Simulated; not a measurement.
# Sb2As2O10, r2SCAN: a self-consistent calculation at fixed positions

Program: an electronic-structure code (development build), plane waves with its own PAW datasets. The cell is a known structure type with other elements put in, at an estimated volume. It was generated, and needn't be a real material.

## Input

Lengths are in Å, energies in eV and positions fractional. Keys for the starting density, mixing and convergence are left out.

```yaml
crystal:
  lattice:
    - [3.450391, 4.08143, 0.0]
    - [3.450391, -4.08143, 0.0]
    - [3.127464, 0.0, -6.440743]
  atoms:
    - { symbol: Sb, position: [0.0, 0.0, 0.0] }
    - { symbol: Sb, position: [0.0, 0.0, 0.5] }
    - { symbol: As, position: [0.3348, 0.6652, 0.75] }
    - { symbol: As, position: [0.6652, 0.3348, 0.25] }
    - { symbol: O, position: [0.8635, 0.3133, 0.3746] }
    - { symbol: O, position: [0.6867, 0.1365, 0.1254] }
    - { symbol: O, position: [0.1365, 0.6867, 0.6254] }
    - { symbol: O, position: [0.3133, 0.8635, 0.8746] }
    - { symbol: O, position: [0.6288, 0.7408, 0.5988] }
    - { symbol: O, position: [0.2592, 0.3712, 0.9012] }
    - { symbol: O, position: [0.3712, 0.2592, 0.4012] }
    - { symbol: O, position: [0.7408, 0.6288, 0.0988] }
    - { symbol: O, position: [0.9105, 0.0895, 0.75] }
    - { symbol: O, position: [0.0895, 0.9105, 0.25] }
kpoints:
  mp_grid: { grid: [4, 4, 3], shift: [0.5, 0.5, 0.0] }
magnetization:
  spin_polarized: false
scf:
  occupations: { method: gaussian, width: 0.0478 }
  lower_state_search: "off"
hamiltonian:
  pseudopotentials: { kind: paw }
  xc: r2scan
basis:
  ecutwfc: 500
```

## Result

- Free energy: -28403.2352 eV per cell, -2028.8025 eV per atom (its zero depends on the PAW datasets)
- Energy extrapolated to zero smearing: -28403.2352 eV per cell
- Valence electrons: 120
- k-points at the start of the run: 16
- Spin: not polarised

Electrons near each atom are the smooth valence density's integral over a sphere (radii in Å: Sb 1.40, As 1.40, O 0.95). The spheres may overlap, only waves up to 11 Å⁻¹ are summed, and the values aren't ionic charges.

| Atom | Electrons |
|---|---|
| Sb 1 | 13.73 |
| Sb 2 | 13.73 |
| As 3 | 19.12 |
| As 4 | 19.12 |
| O 5 | 6.03 |
| O 6 | 6.03 |
| O 7 | 6.03 |
| O 8 | 6.03 |
| O 9 | 6.06 |
| O 10 | 6.06 |
| O 11 | 6.06 |
| O 12 | 6.06 |
| O 13 | 5.80 |
| O 14 | 5.80 |

Long-wave Fourier components of the smooth valence density, as the integral over the cell of the density times exp(-iG·r), in electrons:

| h k l | d, Å | Re | Im |
|---|---|---|---|
| 0 1 0 | 4.941 | 14.6 | 0.00 |
| 1 0 0 | 4.941 | 14.6 | 0.00 |
| 0 1 1 | 4.811 | -27.2 | 0.00 |
| 1 0 1 | 4.811 | 27.2 | 0.00 |
| 1 -1 0 | 4.081 | 10.4 | 0.00 |
| 1 -1 1 | 3.447 | -30.2 | 0.00 |
| 1 -1 -1 | 3.447 | 30.2 | 0.00 |
| 0 1 -1 | 3.392 | 28.0 | 0.00 |
| 1 0 -1 | 3.392 | -28.0 | 0.00 |
| 0 1 2 | 3.267 | 35.3 | 0.00 |
| 1 0 2 | 3.267 | 35.3 | 0.00 |
| 0 0 2 | 3.220 | -5.73 | 0.00 |
| 1 1 0 | 3.104 | 42.4 | 0.00 |
| 1 1 2 | 2.977 | -11.7 | 0.00 |

This state isn't known to be the ground state.
